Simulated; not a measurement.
# ErFe, PBE: a self-consistent calculation at fixed positions

Program: an electronic-structure code (development build), plane waves with its own PAW datasets. The cell is a known structure type with other elements put in, then strained and with its atoms displaced. It was generated, and needn't be a real material.

## Input

Lengths are in Å, energies in eV and positions fractional. Keys for the starting density, mixing and convergence are left out.

```yaml
crystal:
  lattice:
    - [3.223414, 0.015429, -0.007268]
    - [0.015429, 3.258201, 0.002128]
    - [-0.007268, 0.002128, 3.255982]
  atoms:
    - { symbol: Er, position: [0.554549, 0.492675, 0.460238] }
    - { symbol: Fe, position: [0.084286, 0.965837, 0.993967] }
kpoints:
  mp_grid: { grid: [6, 6, 6], shift: [0.5, 0.0, 0.0] }
magnetization:
  spin_polarized: false
scf:
  occupations: { method: fermi_dirac }
  lower_state_search: "off"
hamiltonian:
  pseudopotentials: { kind: paw }
  xc: pbe
basis:
  ecutwfc: 420
```

## Result

- Free energy: -16565.7279 eV per cell, -8282.8640 eV per atom (its zero depends on the PAW datasets)
- Energy extrapolated to zero smearing: -16565.4720 eV per cell
- Valence electrons: 38
- k-points at the start of the run: 108
- Spin: not polarised

Electrons near each atom are the smooth valence density's integral over a sphere (radii in Å: Er 1.40, Fe 1.40). The spheres may overlap, only waves up to 11 Å⁻¹ are summed, and the values aren't ionic charges.

| Atom | Electrons |
|---|---|
| Er 1 | 20.31 |
| Fe 2 | 15.66 |

Long-wave Fourier components of the smooth valence density, as its integral over the cell times exp(-iG·r), in electrons:

| h k l | d, Å | Re | Im |
|---|---|---|---|
| 0 1 0 | 3.258 | -3.56 | 1.87 |
| 0 0 1 | 3.256 | -2.83 | -3.34 |
| 1 0 0 | 3.223 | -4.03 | -0.93 |
| 0 1 1 | 2.305 | 20.5 | 5.82 |
| 1 1 0 | 2.302 | 20.3 | -6.40 |
| 0 1 -1 | 2.301 | 20.9 | -0.70 |
| 1 0 -1 | 2.296 | 17.8 | -11.7 |
| 1 0 1 | 2.285 | 20.0 | -5.56 |
| 1 -1 0 | 2.281 | 17.7 | -10.8 |
| 1 1 -1 | 1.882 | -0.73 | 2.21 |
| 1 1 1 | 1.878 | -1.91 | -1.70 |
| 1 -1 -1 | 1.872 | -2.02 | 0.11 |
| 1 -1 1 | 1.864 | -3.37 | -3.75 |
| 0 2 0 | 1.629 | 13.7 | 3.47 |

This state isn't known to be the ground state.
